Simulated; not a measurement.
# Tl2S4H2, r2SCAN: a self-consistent calculation at fixed positions

Program: an electronic-structure code (development build), plane waves with its own PAW datasets. The cell is a known structure type with other elements put in, then strained and with its atoms displaced. It was generated, and needn't be a real material.

## Input

Lengths are in Å, energies in eV and positions fractional. Keys for the starting density, mixing and convergence are left out.

```yaml
crystal:
  lattice:
    - [-0.051551, 5.205696, -0.035272]
    - [5.432974, -0.051551, 0.089361]
    - [2.601262, 2.612379, -5.580233]
  atoms:
    - { symbol: Tl, position: [0.490156, 0.521662, 0.985511] }
    - { symbol: Tl, position: [0.252504, 0.741865, 0.519896] }
    - { symbol: S, position: [0.392445, 0.234812, 0.808854] }
    - { symbol: S, position: [0.685017, 0.131565, 0.279675] }
    - { symbol: S, position: [0.877643, 0.899784, 0.73052] }
    - { symbol: S, position: [0.035609, 0.651569, 0.277218] }
    - { symbol: H, position: [0.963259, 0.022246, 0.009002] }
    - { symbol: H, position: [0.748474, 0.220569, 0.544973] }
kpoints:
  mp_grid: { grid: [4, 4, 3], shift: [0.0, 0.0, 0.0] }
magnetization:
  spin_polarized: false
scf:
  occupations: { method: gaussian, width: 0.0276 }
  lower_state_search: "off"
hamiltonian:
  pseudopotentials: { kind: paw }
  xc: r2scan
basis:
  ecutwfc: 500
```

## Result

- Free energy: -26569.0190 eV per cell, -3321.1274 eV per atom (its zero depends on the PAW datasets)
- Energy extrapolated to zero smearing: -26569.0190 eV per cell
- Valence electrons: 52
- k-points at the start of the run: 26
- Spin: not polarised

Electrons near each atom are the smooth valence density's integral over a sphere (radii in Å: Tl 1.40, S 1.32, H 0.66). The spheres may overlap, only waves up to 11 Å⁻¹ are summed, and the values aren't ionic charges.

| Atom | Electrons |
|---|---|
| Tl 1 | 11.34 |
| Tl 2 | 11.40 |
| S 3 | 5.18 |
| S 4 | 5.14 |
| S 5 | 5.42 |
| S 6 | 5.18 |
| H 7 | 0.40 |
| H 8 | 0.42 |

Long-wave Fourier components of the smooth valence density, as its integral over the cell times exp(-iG·r), in electrons:

| h k l | d, Å | Re | Im |
|---|---|---|---|
| 0 0 1 | 5.605 | -0.49 | 2.15 |
| 0 1 0 | 4.950 | -4.98 | 8.90 |
| 0 1 1 | 4.826 | -8.16 | -7.13 |
| 1 0 1 | 4.744 | -7.21 | 3.08 |
| 1 0 0 | 4.698 | -6.81 | -6.04 |
| 1 -1 0 | 3.794 | -0.70 | -1.12 |
| 1 1 1 | 3.722 | -0.37 | -1.44 |
| 1 -1 1 | 3.189 | 17.3 | 9.02 |
| 0 1 -1 | 3.126 | -6.75 | -8.36 |
| 1 1 0 | 3.119 | 14.1 | 9.82 |
| 1 -1 -1 | 3.096 | 15.5 | -8.07 |
| 1 1 2 | 3.082 | 13.5 | -11.1 |
| 1 0 2 | 3.054 | -8.77 | -11.5 |
| 0 1 2 | 3.033 | -5.54 | 5.81 |

This state isn't known to be the ground state.
